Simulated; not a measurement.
# Rb2Cr2Cl6, r2SCAN: a self-consistent calculation at fixed positions

Program: an electronic-structure code (development build), plane waves with its own PAW datasets. The cell is disordered. It was generated, and needn't be a real material.

## Input

Lengths are in Å, energies in eV and positions fractional. Keys for the starting density, mixing and convergence are left out.

```yaml
crystal:
  lattice:
    - [6.492737, -0.467667, 1.04565]
    - [0.064288, 6.636245, 1.573049]
    - [-0.010314, -1.569737, 6.420604]
  atoms:
    - { symbol: Rb, position: [0.312321, 0.46744, 0.795764] }
    - { symbol: Rb, position: [0.767692, 0.217361, 0.105334] }
    - { symbol: Cr, position: [0.778686, 0.704639, 0.892791] }
    - { symbol: Cr, position: [0.154941, 0.965224, 0.749037] }
    - { symbol: Cl, position: [0.602185, 0.08299, 0.613983] }
    - { symbol: Cl, position: [0.399993, 0.881787, 0.047342] }
    - { symbol: Cl, position: [0.288354, 0.113529, 0.352053] }
    - { symbol: Cl, position: [0.952142, 0.726868, 0.286922] }
    - { symbol: Cl, position: [0.955295, 0.263482, 0.54668] }
    - { symbol: Cl, position: [0.499559, 0.728257, 0.371266] }
kpoints:
  mp_grid: { grid: [3, 3, 3], shift: [0.0, 0.0, 0.5] }
magnetization:
  spin_polarized: false
scf:
  occupations: { method: fermi_dirac }
  lower_state_search: "off"
hamiltonian:
  pseudopotentials: { kind: paw }
  xc: r2scan
basis:
  ecutwfc: 500
```

## Result

- Free energy: -19819.0156 eV per cell, -1981.9016 eV per atom (its zero depends on the PAW datasets)
- Energy extrapolated to zero smearing: -19818.8257 eV per cell
- Valence electrons: 88
- k-points at the start of the run: 14
- Spin: not polarised

Electrons near each atom are the smooth valence density's integral over a sphere (radii in Å: Rb 1.40, Cr 1.40, Cl 1.28). The spheres may overlap, only waves up to 11 Å⁻¹ are summed, and the values aren't ionic charges.

| Atom | Electrons |
|---|---|
| Rb 1 | 7.45 |
| Rb 2 | 7.44 |
| Cr 3 | 12.54 |
| Cr 4 | 12.54 |
| Cl 5 | 6.13 |
| Cl 6 | 6.14 |
| Cl 7 | 6.15 |
| Cl 8 | 6.09 |
| Cl 9 | 6.11 |
| Cl 10 | 6.14 |

Long-wave Fourier components of the smooth valence density, as its integral over the cell times exp(-iG·r), in electrons:

| h k l | d, Å | Re | Im |
|---|---|---|---|
| 0 1 0 | 6.819 | 15.4 | 9.41 |
| 0 0 1 | 6.514 | 3.37 | 11.3 |
| 1 0 0 | 6.496 | 1.64 | 0.09 |
| 1 0 1 | 5.047 | 4.90 | 13.1 |
| 1 -1 0 | 4.757 | 3.48 | -7.22 |
| 0 1 -1 | 4.718 | -2.96 | 8.64 |
| 0 1 1 | 4.703 | -5.42 | 13.8 |
| 1 1 0 | 4.652 | -3.70 | -11.0 |
| 1 0 -1 | 4.254 | -6.13 | 3.02 |
| 1 -1 1 | 4.095 | 6.50 | 6.07 |
| 1 1 1 | 4.019 | -2.99 | 4.52 |
| 1 -1 -1 | 3.630 | -0.80 | -15.1 |
| 1 1 -1 | 3.589 | -1.14 | -0.87 |
| 0 2 0 | 3.409 | -8.39 | -6.37 |

This state isn't known to be the ground state.
